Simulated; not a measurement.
# SbSe2N2H4, a composed functional: a self-consistent calculation at fixed positions

Program: an electronic-structure code (development build), plane waves with its own PAW datasets. The cell is a known structure type with other elements put in, at an estimated volume. It was generated, and needn't be a real material.

## Input

Lengths are in Å, energies in eV and positions fractional. Keys for the starting density, mixing and convergence are left out.

```yaml
crystal:
  lattice:
    - [0.0, 3.693405, 0.0]
    - [6.078363, -1.846703, 0.0]
    - [1.552019, 0.0, -5.516699]
  atoms:
    - { symbol: Sb, position: [0.0, 0.0, 0.0] }
    - { symbol: Se, position: [0.8812, 0.7624, 0.7537] }
    - { symbol: Se, position: [0.1188, 0.2376, 0.2463] }
    - { symbol: "N", position: [0.6067, 0.2134, 0.7706] }
    - { symbol: "N", position: [0.3933, 0.7866, 0.2294] }
    - { symbol: H, position: [0.61, 0.22, 0.566] }
    - { symbol: H, position: [0.39, 0.78, 0.434] }
    - { symbol: H, position: [0.701, 0.402, 0.7762] }
    - { symbol: H, position: [0.299, 0.598, 0.2238] }
kpoints:
  mp_grid: { grid: [3, 2, 2], shift: [0, 0, 0] }
magnetization:
  spin_polarized: false
scf:
  occupations: { method: fermi_dirac }
hamiltonian:
  pseudopotentials: { kind: paw }
  xc: { exchange: pbesol, correlation: pbesol, exx: { coeff: 0.25 } }
basis:
  ecutwfc: 420
```

## Result

The hybrid ran on the mesh above. Its free energy and density were then corrected to a 5×3×3 mesh, by adding the change that a PBEsol run showed between the two meshes.

- Free energy: -18130.4907 eV per cell, -2014.4990 eV per atom (its zero depends on the PAW datasets)
- Valence electrons: 61
- k-points at the start of the run: 8
- Spin: not polarised

Electrons near each atom are the smooth valence density's integral over a sphere (radii in Å: Sb 1.40, Se 1.40, N 1.02, H 0.66). The spheres may overlap, only waves up to 11 Å⁻¹ are summed, and the values aren't ionic charges.

| Atom | Electrons |
|---|---|
| Sb 1 | 13.23 |
| Se 2 | 15.06 |
| Se 3 | 15.06 |
| N 4 | 4.95 |
| N 5 | 4.95 |
| H 6 | 0.73 |
| H 7 | 0.73 |
| H 8 | 0.75 |
| H 9 | 0.75 |

Long-wave Fourier components of the smooth valence density, as its integral over the cell times exp(-iG·r), in electrons:

| h k l | d, Å | Re | Im |
|---|---|---|---|
| 0 1 0 | 5.851 | 15.8 | 0.00 |
| 0 0 1 | 5.517 | 13.0 | 0.00 |
| 0 1 1 | 4.699 | -5.79 | 0.00 |
| 0 1 -1 | 3.561 | 24.8 | 0.00 |
| 1 0 0 | 3.522 | 20.0 | 0.00 |
| 1 -1 0 | 3.522 | 20.0 | 0.00 |
| 1 0 1 | 3.085 | -11.3 | 0.00 |
| 1 -1 -1 | 3.085 | -11.3 | 0.00 |
| 0 2 1 | 2.934 | 6.93 | 0.00 |
| 0 2 0 | 2.926 | -19.1 | 0.00 |
| 1 0 -1 | 2.865 | 28.4 | 0.00 |
| 1 -1 1 | 2.865 | 28.4 | 0.00 |
| 0 1 2 | 2.805 | 6.08 | 0.00 |
| 0 0 2 | 2.758 | -18.7 | 0.00 |

This state isn't known to be the ground state.
